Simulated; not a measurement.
# PuPd3, r2SCAN +U with spin-orbit coupling: a self-consistent calculation at fixed positions

Program: an electronic-structure code (development build), plane waves with its own PAW datasets. The cell matches entry 1522321 of the Crystallography Open Database, at 1.009 times its volume per atom.

## Input

Lengths are in Å, energies in eV and positions fractional. Keys for the starting density, mixing and convergence are left out.

```yaml
crystal:
  lattice:
    - [4.08897, 0.0, 0.0]
    - [0.0, 4.08897, 0.0]
    - [0.0, 0.0, 4.08897]
  atoms:
    - { symbol: Pu, position: [0.0, 0.0, 0.0] }
    - { symbol: Pd, position: [0.0, 0.5, 0.5] }
    - { symbol: Pd, position: [0.5, 0.0, 0.5] }
    - { symbol: Pd, position: [0.5, 0.5, 0.0] }
kpoints:
  mp_grid: { grid: [5, 5, 5], shift: [0.5, 0.5, 0.5] }
magnetization:
  noncollinear: true
  spin_orbit: true
scf:
  occupations: { method: fermi_dirac }
hamiltonian:
  pseudopotentials: { kind: paw_fr }
  xc: r2scan
  hubbard:
    projectors: all-electron-ortho-atomic
    sites: [{ species: Pu, l: f, u_eff: 3.06 }]
basis:
  ecutwfc: 500
```

## Result

- Free energy: -35985.7880 eV per cell, -8996.4470 eV per atom (its zero depends on the PAW datasets)
- Energy extrapolated to zero smearing: -35985.7391 eV per cell
- Valence electrons: 70
- k-points at the start of the run: 63 (the crystal's symmetry wasn't imposed)
- Spin: spinor wavefunctions, with every site's spin moment under 0.01 μB

Electrons near each atom are the smooth valence density's integral over a sphere (radii in Å: Pu 1.40, Pd 1.40). The spheres may overlap, only waves up to 11 Å⁻¹ are summed, and the values aren't ionic charges.

| Atom | Electrons |
|---|---|
| Pu 1 | 13.28 |
| Pd 2 | 17.45 |
| Pd 3 | 17.45 |
| Pd 4 | 17.45 |

Eigenvalues of the Hubbard occupation matrices (spin and orbital together):

- Pu 1 5f: 0.03 0.03 0.03 0.03 0.04 0.04 0.04 0.04 0.33 0.33 0.99 0.99 0.99 0.99

Long-wave Fourier components of the smooth valence density, as the integral over the cell of the density times exp(-iG·r), in electrons:

| h k l | d, Å | Re | Im |
|---|---|---|---|
| 0 0 1 | 4.089 | -3.98 | 0.00 |
| 0 1 0 | 4.089 | -3.98 | 0.00 |
| 1 0 0 | 4.089 | -3.98 | 0.00 |
| 0 1 1 | 2.891 | -4.34 | 0.00 |
| 0 1 -1 | 2.891 | -4.34 | 0.00 |
| 1 0 1 | 2.891 | -4.34 | 0.00 |
| 1 0 -1 | 2.891 | -4.34 | 0.00 |
| 1 1 0 | 2.891 | -4.34 | 0.00 |
| 1 -1 0 | 2.891 | -4.34 | 0.00 |
| 1 1 1 | 2.361 | 32.6 | 0.00 |
| 1 1 -1 | 2.361 | 32.7 | 0.00 |
| 1 -1 1 | 2.361 | 32.7 | 0.00 |
| 1 -1 -1 | 2.361 | 32.7 | 0.00 |
| 0 0 2 | 2.045 | 26.5 | 0.00 |

A later search on this cell and these settings reached a lower state, so the state above isn't the ground state. An open f shell has many self-consistent states, and a run often ends in a higher one.
